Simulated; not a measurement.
# Cs2NaBF6, r2SCAN: a self-consistent calculation at fixed positions

Program: an electronic-structure code (development build), plane waves with its own PAW datasets. The cell is a known structure type with other elements put in, at an estimated volume. It was generated, and needn't be a real material.

## Input

Lengths are in Å, energies in eV and positions fractional. Keys for the starting density, mixing and convergence are left out.

```yaml
crystal:
  lattice:
    - [0.0, 4.273496, 4.273496]
    - [4.273496, 0.0, 4.273496]
    - [4.273496, 4.273496, 0.0]
  atoms:
    - { symbol: Cs, position: [0.25, 0.25, 0.25] }
    - { symbol: Cs, position: [0.75, 0.75, 0.75] }
    - { symbol: Na, position: [0.5, 0.5, 0.5] }
    - { symbol: B, position: [0.0, 0.0, 0.0] }
    - { symbol: F, position: [0.77, 0.23, 0.23] }
    - { symbol: F, position: [0.23, 0.77, 0.23] }
    - { symbol: F, position: [0.23, 0.77, 0.77] }
    - { symbol: F, position: [0.77, 0.23, 0.77] }
    - { symbol: F, position: [0.23, 0.23, 0.77] }
    - { symbol: F, position: [0.77, 0.77, 0.23] }
kpoints:
  mp_grid: { grid: [4, 4, 4], shift: [0.0, 0.0, 0.0] }
magnetization:
  spin_polarized: false
scf:
  occupations: { method: fermi_dirac }
  lower_state_search: "off"
hamiltonian:
  pseudopotentials: { kind: paw }
  xc: r2scan
basis:
  ecutwfc: 500
```

## Result

- Free energy: -17882.1826 eV per cell, -1788.2183 eV per atom (its zero depends on the PAW datasets)
- Energy extrapolated to zero smearing: -17882.1826 eV per cell
- Valence electrons: 72
- k-points at the start of the run: 8
- Spin: not polarised

Electrons near each atom are the smooth valence density's integral over a sphere (radii in Å: Cs 1.40, Na 1.40, B 1.15, F 0.96). The spheres may overlap, only waves up to 11 Å⁻¹ are summed, and the values aren't ionic charges.

| Atom | Electrons |
|---|---|
| Cs 1 | 6.72 |
| Cs 2 | 6.72 |
| Na 3 | 8.36 |
| B 4 | 1.84 |
| F 5 | 6.67 |
| F 6 | 6.67 |
| F 7 | 6.67 |
| F 8 | 6.67 |
| F 9 | 6.67 |
| F 10 | 6.67 |

Long-wave Fourier components of the smooth valence density, as its integral over the cell times exp(-iG·r), in electrons:

| h k l | d, Å | Re | Im |
|---|---|---|---|
| 0 0 1 | 4.935 | -1.05 | 0.00 |
| 0 1 0 | 4.935 | -1.05 | 0.00 |
| 1 0 0 | 4.935 | -1.05 | 0.00 |
| 1 1 1 | 4.935 | -1.05 | 0.00 |
| 0 1 1 | 4.274 | 11.8 | 0.00 |
| 1 0 1 | 4.274 | 11.8 | 0.00 |
| 1 1 0 | 4.274 | 11.8 | 0.00 |
| 0 1 -1 | 3.022 | 3.24 | 0.00 |
| 1 0 -1 | 3.022 | 3.24 | 0.00 |
| 1 1 2 | 3.022 | 3.24 | 0.00 |
| 1 2 1 | 3.022 | 3.24 | 0.00 |
| 1 -1 0 | 3.022 | 3.24 | 0.00 |
| 2 1 1 | 3.022 | 3.24 | 0.00 |
| 0 1 2 | 2.577 | -6.82 | 0.00 |

This state isn't known to be the ground state.
